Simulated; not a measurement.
# Ba2Ti2O6, PBE +U: a self-consistent calculation at fixed positions

Program: an electronic-structure code (development build), plane waves with its own PAW datasets. The cell matches entry 9014273 of the Crystallography Open Database, at 0.969 times its volume per atom.

## Input

Lengths are in Å, energies in eV and positions fractional. Keys for the starting density, mixing and convergence are left out.

```yaml
crystal:
  lattice:
    - [7.88786693, 0.0, 0.0]
    - [0.0, 3.94393347, 0.0]
    - [0.0, 0.0, 3.98351132]
  atoms:
    - { symbol: Ba, position: [0.0, 0.0, 0.0] }
    - { symbol: Ba, position: [0.5, 0.0, 0.0] }
    - { symbol: Ti, position: [0.25, 0.5, 0.265] }
    - { symbol: Ti, position: [0.75, 0.5, 0.265] }
    - { symbol: O, position: [0.25, 0.5, 0.977] }
    - { symbol: O, position: [0.75, 0.5, 0.977] }
    - { symbol: O, position: [0.25, 0.0, 0.236] }
    - { symbol: O, position: [0.75, 0.0, 0.236] }
    - { symbol: O, position: [0.0, 0.5, 0.236] }
    - { symbol: O, position: [0.5, 0.5, 0.236] }
kpoints:
  mp_grid: { grid: [3, 5, 5], shift: [0.5, 0.5, 0.5] }
magnetization:
  spin_polarized: true
scf:
  occupations: { method: fermi_dirac }
hamiltonian:
  pseudopotentials: { kind: paw }
  xc: pbe
  hubbard:
    projectors: all-electron-ortho-atomic
    sites: [{ species: Ti, l: d, u_eff: 6.55 }]
basis:
  ecutwfc: 420
```

## Result

- Free energy: -20268.3535 eV per cell, -2026.8354 eV per atom (its zero depends on the PAW datasets)
- Energy extrapolated to zero smearing: -20268.3535 eV per cell
- Valence electrons: 80
- k-points at the start of the run: 18
- Spin: collinear, with every site's spin moment under 0.01 μB

Electrons near each atom are the smooth valence density's integral over a sphere (radii in Å: Ba 1.40, Ti 1.40, O 0.95). The spheres may overlap, only waves up to 11 Å⁻¹ are summed, and the values aren't ionic charges.

| Atom | Electrons |
|---|---|
| Ba 1 | 8.07 |
| Ba 2 | 8.07 |
| Ti 3 | 15.60 |
| Ti 4 | 15.60 |
| O 5 | 7.45 |
| O 6 | 7.45 |
| O 7 | 5.95 |
| O 8 | 5.95 |
| O 9 | 5.95 |
| O 10 | 5.95 |

Long-wave Fourier components of the smooth valence density, as its integral over the cell times exp(-iG·r), in electrons:

| h k l | d, Å | Re | Im |
|---|---|---|---|
| 0 0 1 | 3.983 | 20.9 | -36.8 |
| 0 1 0 | 3.944 | -16.9 | 0.00 |
| 2 0 0 | 3.944 | -16.9 | 0.00 |
| 0 1 1 | 2.803 | -0.85 | 12.8 |
| 0 1 -1 | 2.803 | -0.85 | -12.8 |
| 2 0 1 | 2.803 | -0.85 | 12.8 |
| 2 0 -1 | 2.803 | -0.85 | -12.8 |
| 2 1 0 | 2.789 | 11.1 | 0.00 |
| 2 -1 0 | 2.789 | 11.1 | 0.00 |
| 2 1 1 | 2.285 | 8.17 | 4.13 |
| 2 1 -1 | 2.285 | 8.17 | -4.13 |
| 2 -1 1 | 2.285 | 8.17 | 4.13 |
| 2 -1 -1 | 2.285 | 8.17 | -4.13 |
| 0 0 2 | 1.992 | -13.7 | 1.84 |

This state isn't known to be the ground state.
